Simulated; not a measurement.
# GdH2, r2SCAN: a self-consistent calculation at fixed positions

Program: an electronic-structure code (development build), plane waves with its own PAW datasets. The cell matches entry 9009015 of the Crystallography Open Database, at 1.024 times its volume per atom.

## Input

Lengths are in Å, energies in eV and positions fractional. Keys for the starting density, mixing and convergence are left out.

```yaml
crystal:
  lattice:
    - [0.0, 2.672772, 2.672772]
    - [2.672772, 0.0, 2.672772]
    - [2.672772, 2.672772, 0.0]
  atoms:
    - { symbol: Gd, position: [0.0, 0.0, 0.0] }
    - { symbol: H, position: [0.25, 0.25, 0.25] }
    - { symbol: H, position: [0.75, 0.75, 0.75] }
kpoints:
  mp_grid: { grid: [6, 6, 6], shift: [0.0, 0.0, 0.0] }
magnetization:
  spin_polarized: false
scf:
  occupations: { method: fermi_dirac }
  lower_state_search: standard
hamiltonian:
  pseudopotentials: { kind: paw }
  xc: r2scan
basis:
  ecutwfc: 500
```

## Result

- Free energy: -9372.3799 eV per cell, -3124.1266 eV per atom (its zero depends on the PAW datasets)
- Energy extrapolated to zero smearing: -9372.3071 eV per cell
- Valence electrons: 20
- k-points at the start of the run: 112 (the crystal's symmetry wasn't imposed)
- Spin: not polarised

Electrons near each atom are the smooth valence density's integral over a sphere (radii in Å: Gd 1.40, H 0.66). The spheres may overlap, only waves up to 11 Å⁻¹ are summed, and the values aren't ionic charges.

| Atom | Electrons |
|---|---|
| Gd 1 | 15.83 |
| H 2 | 0.70 |
| H 3 | 0.70 |

Long-wave Fourier components of the smooth valence density, as its integral over the cell times exp(-iG·r), in electrons:

| h k l | d, Å | Re | Im |
|---|---|---|---|
| 0 0 1 | 3.086 | 10.8 | 0.00 |
| 0 1 0 | 3.086 | 10.8 | 0.00 |
| 1 0 0 | 3.086 | 10.8 | 0.00 |
| 1 1 1 | 3.086 | 10.8 | 0.00 |
| 0 1 1 | 2.673 | 8.05 | 0.00 |
| 1 0 1 | 2.673 | 8.05 | 0.00 |
| 1 1 0 | 2.673 | 8.05 | 0.00 |
| 0 1 -1 | 1.890 | 6.99 | 0.00 |
| 1 0 -1 | 1.890 | 7.00 | 0.00 |
| 1 1 2 | 1.890 | 7.00 | 0.00 |
| 1 2 1 | 1.890 | 6.99 | 0.00 |
| 1 -1 0 | 1.890 | 6.99 | 0.00 |
| 2 1 1 | 1.890 | 7.00 | 0.00 |
| 1 1 -1 | 1.612 | 4.39 | 0.00 |

This state isn't known to be the ground state.
